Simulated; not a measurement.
# SrCoSi3, a composed functional: a self-consistent calculation at fixed positions

Program: an electronic-structure code (development build), plane waves with its own PAW datasets. The cell is a known structure type with other elements put in, then strained and with its atoms displaced. It was generated, and needn't be a real material.

## Input

Lengths are in Å, energies in eV and positions fractional. Keys for the starting density, mixing and convergence are left out.

```yaml
crystal:
  lattice:
    - [4.367222, 0.035612, 0.004397]
    - [0.035612, 4.282377, -0.007052]
    - [0.004397, -0.007052, 4.215367]
  atoms:
    - { symbol: Sr, position: [0.991681, 0.994006, 0.980299] }
    - { symbol: Co, position: [0.506731, 0.484369, 0.482688] }
    - { symbol: Si, position: [0.504751, 0.495646, 0.996396] }
    - { symbol: Si, position: [0.992858, 0.498561, 0.482929] }
    - { symbol: Si, position: [0.486065, 0.016645, 0.490112] }
kpoints:
  mp_grid: { grid: [4, 4, 4], shift: [0.5, 0.0, 0.0] }
magnetization:
  spin_polarized: false
scf:
  occupations: { method: fermi_dirac }
  lower_state_search: "off"
hamiltonian:
  pseudopotentials: { kind: paw }
  xc: { exchange: r2scan, correlation: pbe }
basis:
  ecutwfc: 500
```

## Result

- Free energy: -10600.8572 eV per cell, -2120.1714 eV per atom (its zero depends on the PAW datasets)
- Energy extrapolated to zero smearing: -10600.8022 eV per cell
- Valence electrons: 39
- k-points at the start of the run: 32
- Spin: not polarised

Electrons near each atom are the smooth valence density's integral over a sphere (radii in Å: Sr 1.40, Co 1.39, Si 1.40). The spheres may overlap, only waves up to 11 Å⁻¹ are summed, and the values aren't ionic charges.

| Atom | Electrons |
|---|---|
| Sr 1 | 8.34 |
| Co 2 | 18.08 |
| Si 3 | 3.77 |
| Si 4 | 3.59 |
| Si 5 | 3.75 |

Long-wave Fourier components of the smooth valence density, as its integral over the cell times exp(-iG·r), in electrons:

| h k l | d, Å | Re | Im |
|---|---|---|---|
| 1 0 0 | 4.367 | -10.2 | 0.94 |
| 0 1 0 | 4.282 | -10.1 | -1.48 |
| 0 0 1 | 4.215 | -10.1 | -1.08 |
| 1 1 0 | 3.083 | 16.5 | 1.12 |
| 1 0 1 | 3.036 | 16.3 | 1.69 |
| 1 -1 0 | 3.033 | 16.3 | -2.10 |
| 1 0 -1 | 3.030 | 16.2 | -2.12 |
| 0 1 -1 | 3.009 | 16.3 | -0.45 |
| 0 1 1 | 2.999 | 15.9 | 3.52 |
| 1 1 -1 | 2.490 | -6.43 | 0.41 |
| 1 1 1 | 2.487 | -6.37 | -1.07 |
| 1 -1 1 | 2.466 | -6.55 | 1.06 |
| 1 -1 -1 | 2.457 | -6.19 | 2.52 |
| 2 0 0 | 2.183 | 13.6 | -0.57 |

This state isn't known to be the ground state.
